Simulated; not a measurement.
# Ba2Zn2F8, r2SCAN with spin-orbit coupling: a self-consistent calculation at fixed positions

Program: an electronic-structure code (development build), plane waves with its own PAW datasets. The cell matches entry 2104456 of the Crystallography Open Database, at 1.028 times its volume per atom.

## Input

Lengths are in Å, energies in eV and positions fractional. Keys for the starting density, mixing and convergence are left out.

```yaml
crystal:
  lattice:
    - [4.235736, 0.0, 0.0]
    - [2.117868, -7.342767, 0.0]
    - [0.0, 0.0, -5.896557]
  atoms:
    - { symbol: Ba, position: [0.85248, 0.29504, 0.54] }
    - { symbol: Ba, position: [0.14752, 0.70496, 0.04] }
    - { symbol: Zn, position: [0.41302, 0.17396, 0.0] }
    - { symbol: Zn, position: [0.58698, 0.82604, 0.5] }
    - { symbol: F, position: [0.3024, 0.3952, 0.806] }
    - { symbol: F, position: [0.6976, 0.6048, 0.306] }
    - { symbol: F, position: [0.3318, 0.3364, 0.276] }
    - { symbol: F, position: [0.6682, 0.6636, 0.776] }
    - { symbol: F, position: [0.4708, 0.0584, 0.684] }
    - { symbol: F, position: [0.5292, 0.9416, 0.184] }
    - { symbol: F, position: [0.9224, 0.1552, 0.997] }
    - { symbol: F, position: [0.0776, 0.8448, 0.497] }
kpoints:
  mp_grid: { grid: [5, 3, 3], shift: [0.5, 0.5, 0.0] }
magnetization:
  noncollinear: true
  spin_orbit: true
scf:
  occupations: { method: fermi_dirac }
hamiltonian:
  pseudopotentials: { kind: paw_fr }
  xc: r2scan
basis:
  ecutwfc: 500
```

## Result

- Free energy: -25044.2955 eV per cell, -2087.0246 eV per atom (its zero depends on the PAW datasets)
- Energy extrapolated to zero smearing: -25044.2955 eV per cell
- Valence electrons: 100
- k-points at the start of the run: 16
- Spin: spinor wavefunctions, with every site's spin moment under 0.01 μB

Electrons near each atom are the smooth valence density's integral over a sphere (radii in Å: Ba 1.40, Zn 1.40, F 0.96). The spheres may overlap, only waves up to 11 Å⁻¹ are summed, and the values aren't ionic charges.

| Atom | Electrons |
|---|---|
| Ba 1 | 7.30 |
| Ba 2 | 7.30 |
| Zn 3 | 11.49 |
| Zn 4 | 11.49 |
| F 5 | 6.75 |
| F 6 | 6.75 |
| F 7 | 6.74 |
| F 8 | 6.74 |
| F 9 | 6.75 |
| F 10 | 6.75 |
| F 11 | 6.73 |
| F 12 | 6.73 |

Long-wave Fourier components of the smooth valence density, as its integral over the cell times exp(-iG·r), in electrons:

| h k l | d, Å | Re | Im |
|---|---|---|---|
| 0 1 0 | 7.343 | 8.15 | 0.00 |
| 0 1 1 | 4.598 | 3.79 | -16.2 |
| 0 1 -1 | 4.598 | -3.79 | -16.2 |
| 1 0 0 | 4.070 | -21.3 | 0.00 |
| 1 1 0 | 4.070 | -21.3 | 0.00 |
| 0 2 0 | 3.671 | -16.6 | 0.00 |
| 1 0 1 | 3.349 | 0.54 | -11.4 |
| 1 0 -1 | 3.349 | -0.54 | -11.4 |
| 1 1 1 | 3.349 | -0.54 | 11.4 |
| 1 1 -1 | 3.349 | 0.54 | 11.4 |
| 1 2 0 | 3.203 | 6.53 | 0.00 |
| 1 -1 0 | 3.203 | 6.53 | 0.00 |
| 0 2 1 | 3.117 | 5.77 | -23.1 |
| 0 2 -1 | 3.117 | -5.77 | -23.1 |

This state isn't known to be the ground state.
